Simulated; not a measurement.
# TmZn5, a composed functional: a self-consistent calculation at fixed positions

Program: an electronic-structure code (development build), plane waves with its own PAW datasets. The cell is a known structure type with other elements put in, at an estimated volume. It was generated, and needn't be a real material.

## Input

Lengths are in Å, energies in eV and positions fractional. Keys for the starting density, mixing and convergence are left out.

```yaml
crystal:
  lattice:
    - [2.729767, 4.72809, 0.0]
    - [-2.729767, 4.72809, 0.0]
    - [0.0, 0.0, 4.240562]
  atoms:
    - { symbol: Tm, position: [0.0, 0.0, 0.0], spin: 2.0 }
    - { symbol: Zn, position: [0.3333, 0.3334, 0.0] }
    - { symbol: Zn, position: [0.6666, 0.6667, 0.0] }
    - { symbol: Zn, position: [0.5, 0.5, 0.5] }
    - { symbol: Zn, position: [0.5, 0.0, 0.5] }
    - { symbol: Zn, position: [0.0, 0.5, 0.5] }
kpoints:
  mp_grid: { grid: [2, 2, 3], shift: [0, 0, 0] }
magnetization:
  spin_polarized: true
scf:
  occupations: { method: fermi_dirac }
hamiltonian:
  pseudopotentials: { kind: paw }
  xc: { preset: r2scan0, exx: 0.051 }
basis:
  ecutwfc: 500
```

## Result

The hybrid ran on the mesh above. Its free energy and density were then corrected to a 4×4×4 mesh, by adding the change that an r2SCAN run showed between the two meshes.

- Free energy: -29550.1376 eV per cell, -4925.0229 eV per atom (its zero depends on the PAW datasets)
- Valence electrons: 83
- Spin: collinear
- Total spin moment of the cell: about 1.6 μB

Electrons near each atom are the smooth valence density's integral over a sphere (radii in Å: Tm 1.40, Zn 1.40). The spheres may overlap, only waves up to 11 Å⁻¹ are summed, and the values aren't ionic charges. The spin moments are the program's own, from other spheres that don't overlap.

| Atom | Electrons | Spin moment, μB |
|---|---|---|
| Tm 1 | 20.67 | 1.55 |
| Zn 2 | 11.43 | -0.01 |
| Zn 3 | 11.43 | -0.01 |
| Zn 4 | 11.32 | -0.01 |
| Zn 5 | 11.32 | -0.01 |
| Zn 6 | 11.32 | -0.01 |

Long-wave Fourier components of the smooth valence density, as the integral over the cell of the density times exp(-iG·r), in electrons:

| h k l | d, Å | Re | Im |
|---|---|---|---|
| 1 0 0 | 4.728 | -1.34 | 0.00 |
| 0 1 0 | 4.728 | -1.34 | 0.00 |
| 1 1 0 | 4.728 | -1.33 | 0.00 |
| 0 0 1 | 4.241 | 8.48 | 0.00 |
| 1 0 1 | 3.157 | 16.1 | 0.00 |
| 1 0 -1 | 3.157 | 16.1 | 0.00 |
| 0 1 1 | 3.157 | 16.1 | 0.00 |
| 0 1 -1 | 3.157 | 16.1 | 0.00 |
| 1 1 1 | 3.157 | 16.1 | 0.00 |
| 1 1 -1 | 3.157 | 16.1 | 0.00 |
| 1 -1 0 | 2.730 | 22.7 | 0.01 |
| 2 1 0 | 2.730 | 22.7 | 0.01 |
| 1 2 0 | 2.730 | 22.7 | -0.01 |
| 2 0 0 | 2.364 | 27.9 | 0.00 |

This state isn't known to be the ground state. The atoms' spin moments are those before the correction to the finer mesh. A hybrid can settle in a wrong state on a partly filled d or f shell, so these values are doubtful.
